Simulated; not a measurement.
# Dy2Mg6, PBE: a self-consistent calculation at fixed positions

Program: an electronic-structure code (development build), plane waves with its own PAW datasets. The cell is strained, with displaced atoms. It was generated, and needn't be a real material.

## Input

Lengths are in Å, energies in eV and positions fractional. Keys for the starting density, mixing and convergence are left out.

```yaml
crystal:
  lattice:
    - [-3.684337, 0.01451, 3.649103]
    - [3.769641, -0.136633, 3.734407]
    - [-0.151142, 7.428303, -0.122123]
  atoms:
    - { symbol: Dy, position: [0.001425, 0.001419, 0.002072] }
    - { symbol: Dy, position: [0.511484, 0.497205, 0.503708] }
    - { symbol: Mg, position: [0.007216, 0.498121, 0.248203] }
    - { symbol: Mg, position: [0.491679, 0.00313, 0.7513] }
    - { symbol: Mg, position: [0.996132, 0.488215, 0.753189] }
    - { symbol: Mg, position: [0.511579, 0.004901, 0.247131] }
    - { symbol: Mg, position: [0.007021, 0.004566, 0.488541] }
    - { symbol: Mg, position: [0.492529, 0.489069, 0.001923] }
kpoints:
  mp_grid: { grid: [4, 4, 3], shift: [0.0, 0.0, 0.0] }
magnetization:
  spin_polarized: false
scf:
  occupations: { method: fermi_dirac }
  lower_state_search: "off"
hamiltonian:
  pseudopotentials: { kind: paw }
  xc: pbe
basis:
  ecutwfc: 420
```

## Result

- Free energy: -32747.0655 eV per cell, -4093.3832 eV per atom (its zero depends on the PAW datasets)
- Energy extrapolated to zero smearing: -32746.2170 eV per cell
- Valence electrons: 100
- k-points at the start of the run: 26
- Spin: not polarised

Electrons near each atom are the smooth valence density's integral over a sphere (radii in Å: Dy 1.40, Mg 1.40). The spheres may overlap, only waves up to 11 Å⁻¹ are summed, and the values aren't ionic charges.

| Atom | Electrons |
|---|---|
| Dy 1 | 17.91 |
| Dy 2 | 17.90 |
| Mg 3 | 8.93 |
| Mg 4 | 8.91 |
| Mg 5 | 8.91 |
| Mg 6 | 8.93 |
| Mg 7 | 8.85 |
| Mg 8 | 8.86 |

Long-wave Fourier components of the smooth valence density, as its integral over the cell times exp(-iG·r), in electrons:

| h k l | d, Å | Re | Im |
|---|---|---|---|
| 0 0 1 | 7.421 | 0.56 | -0.60 |
| 0 1 0 | 5.301 | 0.04 | -2.49 |
| 1 0 0 | 5.185 | 0.07 | 0.26 |
| 0 1 -1 | 4.423 | 14.4 | 0.83 |
| 1 0 1 | 4.261 | 14.9 | -2.34 |
| 1 0 -1 | 4.240 | 14.1 | -0.21 |
| 0 1 1 | 4.212 | 14.8 | -1.24 |
| 1 -1 0 | 3.724 | 13.3 | -0.99 |
| 0 0 2 | 3.710 | 13.2 | -0.14 |
| 1 1 0 | 3.690 | 13.2 | -0.67 |
| 1 -1 1 | 3.383 | 0.58 | 0.72 |
| 1 1 -1 | 3.347 | -2.40 | 2.38 |
| 1 -1 -1 | 3.276 | -1.26 | 1.65 |
| 1 1 1 | 3.262 | 1.55 | 1.39 |

This state isn't known to be the ground state.
